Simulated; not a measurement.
# Hg2Ce, revPBE: a self-consistent calculation at fixed positions

Program: an electronic-structure code (development build), plane waves with its own PAW datasets. The cell is a known structure type with other elements put in, at an estimated volume. It was generated, and needn't be a real material.

## Input

Lengths are in Å, energies in eV and positions fractional. Keys for the starting density, mixing and convergence are left out.

```yaml
crystal:
  lattice:
    - [2.59668225, 4.49758336, 0.0]
    - [-2.59668225, 4.49758336, 0.0]
    - [0.0, 0.0, 3.35857049]
  atoms:
    - { symbol: Hg, position: [0.3333, 0.3334, 0.5] }
    - { symbol: Hg, position: [0.6666, 0.6667, 0.5] }
    - { symbol: Ce, position: [0.0, 0.0, 0.0] }
kpoints:
  mp_grid: { grid: [4, 4, 5], shift: [0.0, 0.0, 0.0] }
magnetization:
  spin_polarized: false
scf:
  occupations: { method: cold, width: 0.2699 }
  lower_state_search: "off"
hamiltonian:
  pseudopotentials: { kind: paw }
  xc: revpbe
basis:
  ecutwfc: 420
```

## Result

- Free energy: -34231.2303 eV per cell, -11410.4101 eV per atom (its zero depends on the PAW datasets)
- Energy extrapolated to zero smearing: -34231.1720 eV per cell
- Valence electrons: 52
- k-points at the start of the run: 21
- Spin: not polarised

Electrons near each atom are the smooth valence density's integral over a sphere (radii in Å: Hg 1.40, Ce 1.40). The spheres may overlap, only waves up to 11 Å⁻¹ are summed, and the values aren't ionic charges.

| Atom | Electrons |
|---|---|
| Hg 1 | 18.61 |
| Hg 2 | 18.61 |
| Ce 3 | 9.32 |

Long-wave Fourier components of the smooth valence density, as its integral over the cell times exp(-iG·r), in electrons:

| h k l | d, Å | Re | Im |
|---|---|---|---|
| 0 1 0 | 4.498 | -8.50 | 0.01 |
| 1 0 0 | 4.498 | -8.50 | -0.01 |
| 1 1 0 | 4.498 | -8.49 | 0.00 |
| 0 0 1 | 3.359 | -21.9 | 0.00 |
| 0 1 1 | 2.691 | 15.0 | 0.00 |
| 0 1 -1 | 2.691 | 15.0 | 0.00 |
| 1 0 1 | 2.691 | 15.0 | 0.00 |
| 1 0 -1 | 2.691 | 15.0 | 0.00 |
| 1 1 1 | 2.691 | 14.9 | 0.00 |
| 1 1 -1 | 2.691 | 14.9 | 0.00 |
| 1 -1 0 | 2.597 | 25.2 | 0.01 |
| 1 2 0 | 2.597 | 25.2 | -0.01 |
| 2 1 0 | 2.597 | 25.2 | 0.01 |
| 0 2 0 | 2.249 | -6.69 | 0.01 |

This state isn't known to be the ground state.
